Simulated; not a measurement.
# CoF3Na, PBE +U: a self-consistent calculation at fixed positions

Program: an electronic-structure code (development build), plane waves with its own PAW datasets. The cell is a known structure type with other elements put in, at an estimated volume. It was generated, and needn't be a real material.

## Input

Lengths are in Å, energies in eV and positions fractional. Keys for the starting density, mixing and convergence are left out.

```yaml
crystal:
  lattice:
    - [4.16725444, 0.0, 0.0]
    - [0.0, 4.16725444, 0.0]
    - [0.0, 0.0, 4.16725444]
  atoms:
    - { symbol: Co, position: [0.0, 0.0, 0.0], spin: -1.0 }
    - { symbol: F, position: [0.5, 0.0, 0.0] }
    - { symbol: F, position: [0.0, 0.5, 0.0] }
    - { symbol: F, position: [0.0, 0.0, 0.5] }
    - { symbol: Na, position: [0.5, 0.5, 0.5] }
kpoints:
  mp_grid: { grid: [4, 4, 4], shift: [0.5, 0.5, 0.5] }
magnetization:
  spin_polarized: true
scf:
  occupations: { method: fermi_dirac, width: 0.0149 }
hamiltonian:
  pseudopotentials: { kind: paw }
  xc: pbe
  hubbard:
    projectors: all-electron-ortho-atomic
    sites: [{ species: Co, l: d, u_eff: 1.77 }]
basis:
  ecutwfc: 420
```

## Result

- Free energy: -9039.3129 eV per cell, -1807.8626 eV per atom (its zero depends on the PAW datasets)
- Valence electrons: 47
- Spin: collinear
- Total spin moment of the cell: about -3.0 μB

Electrons near each atom are the smooth valence density's integral over a sphere (radii in Å: Co 1.39, F 0.96, Na 1.40). The spheres may overlap, only waves up to 11 Å⁻¹ are summed, and the values aren't ionic charges. The spin moments are the program's own, from other spheres that don't overlap.

| Atom | Electrons | Spin moment, μB |
|---|---|---|
| Co 1 | 16.23 | -2.62 |
| F 2 | 6.70 | -0.06 |
| F 3 | 6.70 | -0.06 |
| F 4 | 6.70 | -0.06 |
| Na 5 | 8.01 | 0.00 |

Eigenvalues of the Hubbard occupation matrices (spin up; spin down):

- Co 1 3d: 0.04 0.10 0.10 1.00 1.00; 1.00 1.00 1.00 1.00 1.00

Long-wave Fourier components of the smooth valence density, as the integral over the cell of the density times exp(-iG·r), in electrons:

| h k l | d, Å | Re | Im |
|---|---|---|---|
| 0 0 1 | 4.167 | 12.9 | 0.00 |
| 0 1 0 | 4.167 | 12.9 | 0.00 |
| 1 0 0 | 4.167 | 12.9 | 0.00 |
| 0 1 1 | 2.947 | 13.4 | 0.00 |
| 0 1 -1 | 2.947 | 13.4 | 0.00 |
| 1 0 1 | 2.947 | 13.4 | 0.00 |
| 1 0 -1 | 2.947 | 13.4 | 0.00 |
| 1 1 0 | 2.947 | 13.4 | 0.00 |
| 1 -1 0 | 2.947 | 13.4 | 0.00 |
| 1 1 1 | 2.406 | -9.27 | 0.00 |
| 1 1 -1 | 2.406 | -9.24 | 0.00 |
| 1 -1 1 | 2.406 | -9.27 | 0.00 |
| 1 -1 -1 | 2.406 | -9.27 | 0.00 |
| 0 0 2 | 2.084 | 27.9 | 0.00 |

This state isn't known to be the ground state.
